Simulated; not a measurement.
# PbLi2Pd, PBE: a self-consistent calculation at fixed positions

Program: an electronic-structure code (development build), plane waves with its own PAW datasets. The cell is a known structure type with other elements put in, then strained and with its atoms displaced. It was generated, and needn't be a real material.

## Input

Lengths are in Å, energies in eV and positions fractional. Keys for the starting density, mixing and convergence are left out.

```yaml
crystal:
  lattice:
    - [0.097342, 3.165806, 3.181049]
    - [3.35967, 0.005708, 3.272683]
    - [3.379684, 3.277455, -0.014306]
  atoms:
    - { symbol: Pb, position: [0.968958, 0.977704, 0.039253] }
    - { symbol: Li, position: [0.199805, 0.27792, 0.222704] }
    - { symbol: Li, position: [0.551862, 0.41115, 0.517637] }
    - { symbol: Pd, position: [0.763907, 0.749223, 0.779655] }
kpoints:
  mp_grid: { grid: [5, 5, 5], shift: [0.5, 0.5, 0.5] }
magnetization:
  spin_polarized: false
scf:
  occupations: { method: fermi_dirac }
  lower_state_search: "off"
hamiltonian:
  pseudopotentials: { kind: paw }
  xc: pbe
basis:
  ecutwfc: 420
```

## Result

- Free energy: -19290.0235 eV per cell, -4822.5059 eV per atom (its zero depends on the PAW datasets)
- Energy extrapolated to zero smearing: -19289.9978 eV per cell
- Valence electrons: 38
- k-points at the start of the run: 63
- Spin: not polarised

Electrons near each atom are the smooth valence density's integral over a sphere (radii in Å: Pb 1.40, Li 1.40, Pd 1.40). The spheres may overlap, only waves up to 11 Å⁻¹ are summed, and the values aren't ionic charges.

| Atom | Electrons |
|---|---|
| Pb 1 | 12.17 |
| Li 2 | 2.81 |
| Li 3 | 2.78 |
| Pd 4 | 17.30 |

Long-wave Fourier components of the smooth valence density, as the integral over the cell of the density times exp(-iG·r), in electrons:

| h k l | d, Å | Re | Im |
|---|---|---|---|
| 0 0 1 | 3.817 | 9.79 | 9.33 |
| 1 1 1 | 3.791 | 2.79 | -10.6 |
| 0 1 0 | 3.786 | 6.91 | 11.7 |
| 1 0 0 | 3.645 | 8.63 | 13.7 |
| 0 1 1 | 3.319 | -4.34 | 2.27 |
| 1 1 0 | 3.232 | -4.70 | 3.86 |
| 1 0 1 | 3.216 | -3.76 | 1.19 |
| 1 1 2 | 2.353 | 16.7 | -4.14 |
| 1 2 1 | 2.344 | 16.9 | 0.07 |
| 0 1 -1 | 2.319 | 16.5 | 4.18 |
| 1 0 -1 | 2.288 | 16.7 | 3.04 |
| 1 -1 0 | 2.268 | 16.3 | -0.98 |
| 2 1 1 | 2.242 | 15.8 | -0.99 |
| 1 2 2 | 2.018 | 6.77 | 4.43 |

This state isn't known to be the ground state.
